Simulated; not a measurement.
# Ru4Sb2, r2SCAN: a self-consistent calculation at fixed positions

Program: an electronic-structure code (development build), plane waves with its own PAW datasets. The cell is a known structure type with other elements put in, at an estimated volume. It was generated, and needn't be a real material.

## Input

Lengths are in Å, energies in eV and positions fractional. Keys for the starting density, mixing and convergence are left out.

```yaml
crystal:
  lattice:
    - [4.03313038, 0.0, 0.0]
    - [0.0, 4.03313038, 0.0]
    - [0.0, 0.0, 6.15393646]
  atoms:
    - { symbol: Ru, position: [0.0, 0.0, 0.0] }
    - { symbol: Ru, position: [0.5, 0.5, 0.0] }
    - { symbol: Sb, position: [0.5, 0.0, 0.7] }
    - { symbol: Sb, position: [0.0, 0.5, 0.3] }
    - { symbol: Ru, position: [0.5, 0.0, 0.27] }
    - { symbol: Ru, position: [0.0, 0.5, 0.73] }
kpoints:
  mp_grid: { grid: [5, 5, 3], shift: [0.5, 0.5, 0.0] }
magnetization:
  spin_polarized: false
scf:
  occupations: { method: gaussian, width: 0.0127 }
  lower_state_search: "off"
hamiltonian:
  pseudopotentials: { kind: paw }
  xc: r2scan
basis:
  ecutwfc: 500
```

## Result

- Free energy: -36559.7256 eV per cell, -6093.2876 eV per atom (its zero depends on the PAW datasets)
- Energy extrapolated to zero smearing: -36559.7251 eV per cell
- Valence electrons: 94
- k-points at the start of the run: 12
- Spin: not polarised

Electrons near each atom are the smooth valence density's integral over a sphere (radii in Å: Ru 1.40, Sb 1.40). The spheres may overlap, only waves up to 11 Å⁻¹ are summed, and the values aren't ionic charges.

| Atom | Electrons |
|---|---|
| Ru 1 | 15.46 |
| Ru 2 | 15.46 |
| Sb 3 | 13.33 |
| Sb 4 | 13.33 |
| Ru 5 | 15.32 |
| Ru 6 | 15.32 |

Long-wave Fourier components of the smooth valence density, as its integral over the cell times exp(-iG·r), in electrons:

| h k l | d, Å | Re | Im |
|---|---|---|---|
| 0 0 1 | 6.154 | 16.6 | 0.00 |
| 0 1 1 | 3.373 | 0.00 | -2.74 |
| 0 1 -1 | 3.373 | 0.00 | 2.74 |
| 1 0 1 | 3.373 | 0.00 | 2.74 |
| 1 0 -1 | 3.373 | 0.00 | -2.74 |
| 0 0 2 | 3.077 | -14.0 | 0.00 |
| 1 1 0 | 2.852 | -17.0 | 0.00 |
| 1 -1 0 | 2.852 | -17.0 | 0.00 |
| 1 1 1 | 2.587 | 23.5 | 0.00 |
| 1 1 -1 | 2.587 | 23.5 | 0.00 |
| 1 -1 1 | 2.587 | 23.5 | 0.00 |
| 1 -1 -1 | 2.587 | 23.5 | 0.00 |
| 0 1 2 | 2.446 | 0.00 | -4.79 |
| 0 1 -2 | 2.446 | 0.00 | 4.79 |

This state isn't known to be the ground state.
